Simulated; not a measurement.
# Ni2Bi4As4, a composed functional: a self-consistent calculation at fixed positions

Program: an electronic-structure code (development build), plane waves with its own PAW datasets. The cell is a known structure type with other elements put in, at an estimated volume. It was generated, and needn't be a real material.

## Input

Lengths are in Å, energies in eV and positions fractional. Keys for the starting density, mixing and convergence are left out.

```yaml
crystal:
  lattice:
    - [4.27867324, 0.0, 0.0]
    - [-2.13933612, 3.70544176, 0.0]
    - [0.0, 0.0, 14.39704321]
  atoms:
    - { symbol: Ni, position: [0.0, 0.0, 0.25] }
    - { symbol: Ni, position: [0.0, 0.0, 0.75] }
    - { symbol: Bi, position: [0.3333, 0.6667, 0.61764] }
    - { symbol: Bi, position: [0.6666, 0.3333, 0.11764] }
    - { symbol: Bi, position: [0.3333, 0.6667, 0.88236] }
    - { symbol: Bi, position: [0.6667, 0.3334, 0.38236] }
    - { symbol: As, position: [0.0, 0.0, 0.0] }
    - { symbol: As, position: [0.0, 0.0, 0.5] }
    - { symbol: As, position: [0.3333, 0.6667, 0.25] }
    - { symbol: As, position: [0.6666, 0.3333, 0.75] }
kpoints:
  mp_grid: { grid: [5, 5, 2], shift: [0.0, 0.0, 0.5] }
magnetization:
  spin_polarized: false
scf:
  occupations: { method: gaussian, width: 0.0621 }
  lower_state_search: "off"
hamiltonian:
  pseudopotentials: { kind: paw }
  xc: { exchange: rpbe, correlation: lyp }
basis:
  ecutwfc: 420
```

## Result

- Free energy: -80721.1802 eV per cell, -8072.1180 eV per atom (its zero depends on the PAW datasets)
- Energy extrapolated to zero smearing: -80721.1750 eV per cell
- Valence electrons: 156
- k-points at the start of the run: 25
- Spin: not polarised

Electrons near each atom are the smooth valence density's integral over a sphere (radii in Å: Ni 1.38, Bi 1.40, As 1.40). The spheres may overlap, only waves up to 11 Å⁻¹ are summed, and the values aren't ionic charges.

| Atom | Electrons |
|---|---|
| Ni 1 | 17.58 |
| Ni 2 | 17.58 |
| Bi 3 | 12.75 |
| Bi 4 | 12.75 |
| Bi 5 | 12.75 |
| Bi 6 | 12.75 |
| As 7 | 14.01 |
| As 8 | 14.01 |
| As 9 | 14.15 |
| As 10 | 14.15 |

Long-wave Fourier components of the smooth valence density, as its integral over the cell times exp(-iG·r), in electrons:

| h k l | d, Å | Re | Im |
|---|---|---|---|
| 0 0 2 | 7.199 | -29.2 | 0.00 |
| 0 1 0 | 3.705 | 22.2 | 0.00 |
| 1 0 0 | 3.705 | 22.2 | -0.01 |
| 1 -1 0 | 3.705 | 22.2 | -0.01 |
| 0 0 4 | 3.599 | 37.6 | 0.00 |
| 0 1 1 | 3.588 | -2.36 | 0.00 |
| 0 1 -1 | 3.588 | 2.36 | -0.01 |
| 1 0 1 | 3.588 | 2.36 | 0.00 |
| 1 0 -1 | 3.588 | -2.37 | 0.00 |
| 1 -1 1 | 3.588 | -2.36 | 0.00 |
| 1 -1 -1 | 3.588 | 2.36 | 0.00 |
| 0 1 2 | 3.295 | 1.99 | 0.00 |
| 0 1 -2 | 3.295 | 1.99 | 0.00 |
| 1 0 2 | 3.295 | 1.99 | 0.01 |

This state isn't known to be the ground state.
